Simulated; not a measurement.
# O4Zr2, a composed functional: a self-consistent calculation at fixed positions

Program: an electronic-structure code (development build), plane waves with its own PAW datasets. The cell is strained, with displaced atoms. It was generated, and needn't be a real material.

## Input

Lengths are in Å, energies in eV and positions fractional. Keys for the starting density, mixing and convergence are left out.

```yaml
crystal:
  lattice:
    - [3.62291591, -0.10190908, -0.02325834]
    - [-0.10190908, 3.57675857, 0.06955076]
    - [-0.03355594, 0.10034429, 5.08764801]
  atoms:
    - { symbol: O, position: [0.0002977, 0.50814733, 0.042186] }
    - { symbol: O, position: [0.01118572, 0.49360986, 0.54740432] }
    - { symbol: O, position: [0.51143533, 0.01057519, 0.45411516] }
    - { symbol: O, position: [0.50519094, 0.99992292, 0.94313174] }
    - { symbol: Zr, position: [0.0032104, 0.00845191, 0.00180406] }
    - { symbol: Zr, position: [0.48022202, 0.51674352, 0.49560949] }
kpoints:
  mp_grid: { grid: [3, 3, 2], shift: [0, 0, 0] }
magnetization:
  spin_polarized: false
scf:
  occupations: { method: fermi_dirac, width: 0.1253 }
hamiltonian:
  pseudopotentials: { kind: paw }
  xc:
    exchange: pbe
    correlation: pbe
    exx: { coeff: 0.387, omega: 0.124 }
basis:
  ecutwfc: 420
```

## Result

The hybrid ran on the mesh above. Its free energy and density were then corrected to a 5×5×4 mesh, by adding the change that a PBE run showed between the two meshes.

- Free energy: -10645.1361 eV per cell, -1774.1894 eV per atom (its zero depends on the PAW datasets)
- Valence electrons: 48
- k-points at the start of the run: 10
- Spin: not polarised

Electrons near each atom are the smooth valence density's integral over a sphere (radii in Å: O 0.95, Zr 1.40). The spheres may overlap, only waves up to 11 Å⁻¹ are summed, and the values aren't ionic charges.

| Atom | Electrons |
|---|---|
| O 1 | 6.11 |
| O 2 | 6.09 |
| O 3 | 6.10 |
| O 4 | 6.05 |
| Zr 5 | 11.81 |
| Zr 6 | 11.96 |

Long-wave Fourier components of the smooth valence density, as its integral over the cell times exp(-iG·r), in electrons:

| h k l | d, Å | Re | Im |
|---|---|---|---|
| 0 0 1 | 5.085 | -0.08 | 0.20 |
| 1 0 0 | 3.618 | 0.04 | -0.86 |
| 0 1 0 | 3.571 | 0.02 | 0.08 |
| 0 1 1 | 2.977 | 11.5 | 0.02 |
| 1 0 -1 | 2.964 | 11.6 | 0.81 |
| 1 0 1 | 2.932 | 11.7 | 0.67 |
| 0 1 -1 | 2.870 | 11.0 | -0.46 |
| 1 -1 0 | 2.616 | -7.07 | 1.72 |
| 0 0 2 | 2.542 | 23.5 | 0.72 |
| 1 1 0 | 2.473 | -6.81 | 0.77 |
| 1 -1 -1 | 2.361 | 0.32 | -0.82 |
| 1 -1 1 | 2.292 | -0.06 | -1.77 |
| 1 1 1 | 2.241 | 0.11 | -1.15 |
| 1 1 -1 | 2.207 | -0.10 | -0.15 |

This state isn't known to be the ground state.
